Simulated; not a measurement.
# Co8Ni2Ba2, PBE: a self-consistent calculation at fixed positions

Program: an electronic-structure code (development build), plane waves with its own PAW datasets. The cell is a known structure type with other elements put in, at an estimated volume. It was generated, and needn't be a real material.

## Input

Lengths are in Å, energies in eV and positions fractional. Keys for the starting density, mixing and convergence are left out.

```yaml
crystal:
  lattice:
    - [-5.900322, 0.0, 0.0]
    - [0.0, 0.0, 4.245037]
    - [0.0, 7.37452, 2.122519]
  atoms:
    - { symbol: Co, position: [0.6793, 0.5282, 0.9436] }
    - { symbol: Co, position: [0.1793, 0.4718, 0.0564] }
    - { symbol: Ni, position: [0.0, 0.58726, 0.82548] }
    - { symbol: Ni, position: [0.5, 0.41274, 0.17452] }
    - { symbol: Co, position: [0.9888, 0.0794, 0.8412] }
    - { symbol: Co, position: [0.4888, 0.9206, 0.1588] }
    - { symbol: Co, position: [0.2729, 0.6664, 0.6672] }
    - { symbol: Co, position: [0.7729, 0.3336, 0.3328] }
    - { symbol: Co, position: [0.8019, 0.6982, 0.6036] }
    - { symbol: Co, position: [0.3019, 0.3018, 0.3964] }
    - { symbol: Ba, position: [0.5395, 0.14784, 0.70432] }
    - { symbol: Ba, position: [0.0395, 0.85216, 0.29568] }
kpoints:
  mp_grid: { grid: [3, 5, 3], shift: [0.0, 0.0, 0.5] }
magnetization:
  spin_polarized: false
scf:
  occupations: { method: fermi_dirac }
  lower_state_search: "off"
hamiltonian:
  pseudopotentials: { kind: paw }
  xc: pbe
basis:
  ecutwfc: 420
```

## Result

- Free energy: -64569.4214 eV per cell, -5380.7851 eV per atom (its zero depends on the PAW datasets)
- Energy extrapolated to zero smearing: -64568.8743 eV per cell
- Valence electrons: 192
- k-points at the start of the run: 16
- Spin: not polarised

Electrons near each atom are the smooth valence density's integral over a sphere (radii in Å: Co 1.39, Ni 1.38, Ba 1.40). The spheres may overlap, only waves up to 11 Å⁻¹ are summed, and the values aren't ionic charges.

| Atom | Electrons |
|---|---|
| Co 1 | 17.08 |
| Co 2 | 17.08 |
| Ni 3 | 19.45 |
| Ni 4 | 19.45 |
| Co 5 | 16.72 |
| Co 6 | 16.72 |
| Co 7 | 16.86 |
| Co 8 | 16.86 |
| Co 9 | 16.91 |
| Co 10 | 16.91 |
| Ba 11 | 7.72 |
| Ba 12 | 7.72 |

Long-wave Fourier components of the smooth valence density, as its integral over the cell times exp(-iG·r), in electrons:

| h k l | d, Å | Re | Im |
|---|---|---|---|
| 0 0 1 | 7.375 | 17.0 | 0.00 |
| 1 0 1 | 4.607 | -5.50 | 39.2 |
| 1 0 -1 | 4.607 | 5.50 | -39.2 |
| 0 1 0 | 4.079 | -46.1 | 0.00 |
| 0 1 1 | 4.079 | -46.1 | 0.00 |
| 0 0 2 | 3.687 | -22.3 | 0.00 |
| 1 1 0 | 3.356 | -2.79 | 11.4 |
| 1 1 1 | 3.356 | 2.79 | -11.4 |
| 1 -1 0 | 3.356 | 2.79 | -11.4 |
| 1 -1 -1 | 3.356 | -2.79 | 11.4 |
| 0 1 2 | 3.213 | 22.0 | 0.00 |
| 0 1 -1 | 3.213 | 22.0 | 0.00 |
| 1 0 2 | 3.127 | -14.2 | 37.7 |
| 1 0 -2 | 3.127 | 14.2 | -37.7 |

This state isn't known to be the ground state.
